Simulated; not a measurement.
# Be2O2, PBE: a self-consistent calculation at fixed positions

Program: an electronic-structure code (development build), plane waves with its own PAW datasets. The cell is strained, with displaced atoms. It was generated, and needn't be a real material.

## Input

Lengths are in Å, energies in eV and positions fractional. Keys for the starting density, mixing and convergence are left out.

```yaml
crystal:
  lattice:
    - [2.59419, 0.016605, 0.005487]
    - [-1.282714, 2.227704, -0.016132]
    - [0.008901, -0.025082, 4.244225]
  atoms:
    - { symbol: Be, position: [0.355049, 0.652609, 0.972236] }
    - { symbol: Be, position: [0.634006, 0.31917, 0.492677] }
    - { symbol: O, position: [0.307935, 0.640365, 0.375418] }
    - { symbol: O, position: [0.686894, 0.302908, 0.892268] }
kpoints:
  mp_grid: { grid: [8, 8, 4], shift: [0.5, 0.0, 0.0] }
magnetization:
  spin_polarized: false
scf:
  occupations: { method: fermi_dirac, width: 0.0275 }
  lower_state_search: "off"
hamiltonian:
  pseudopotentials: { kind: paw }
  xc: pbe
basis:
  ecutwfc: 420
```

## Result

- Free energy: -1325.7613 eV per cell, -331.4403 eV per atom (its zero depends on the PAW datasets)
- Energy extrapolated to zero smearing: -1325.7613 eV per cell
- Valence electrons: 16
- k-points at the start of the run: 128
- Spin: not polarised

Electrons near each atom are the smooth valence density's integral over a sphere (radii in Å: Be 1.31, O 0.95). The spheres may overlap, only waves up to 11 Å⁻¹ are summed, and the values aren't ionic charges.

| Atom | Electrons |
|---|---|
| Be 1 | 5.64 |
| Be 2 | 5.16 |
| O 3 | 6.02 |
| O 4 | 6.06 |

Long-wave Fourier components of the smooth valence density, as the integral over the cell of the density times exp(-iG·r), in electrons:

| h k l | d, Å | Re | Im |
|---|---|---|---|
| 0 0 1 | 4.244 | 0.35 | -0.31 |
| 1 0 0 | 2.256 | -3.00 | -0.05 |
| 0 1 0 | 2.236 | -3.67 | -0.65 |
| 1 -1 0 | 2.231 | -4.60 | 0.74 |
| 0 0 2 | 2.122 | 1.12 | 6.79 |
| 1 0 -1 | 1.994 | 3.68 | 4.09 |
| 1 0 1 | 1.990 | -3.96 | 4.12 |
| 0 1 -1 | 1.988 | -2.90 | -4.51 |
| 1 -1 1 | 1.983 | 2.43 | -3.67 |
| 0 1 1 | 1.968 | 4.03 | -3.00 |
| 1 -1 -1 | 1.967 | -3.81 | -2.88 |
| 0 1 -2 | 1.548 | -0.47 | 1.49 |
| 1 0 -2 | 1.548 | -0.23 | 1.84 |
| 1 -1 2 | 1.545 | -0.75 | -2.68 |

This state isn't known to be the ground state.
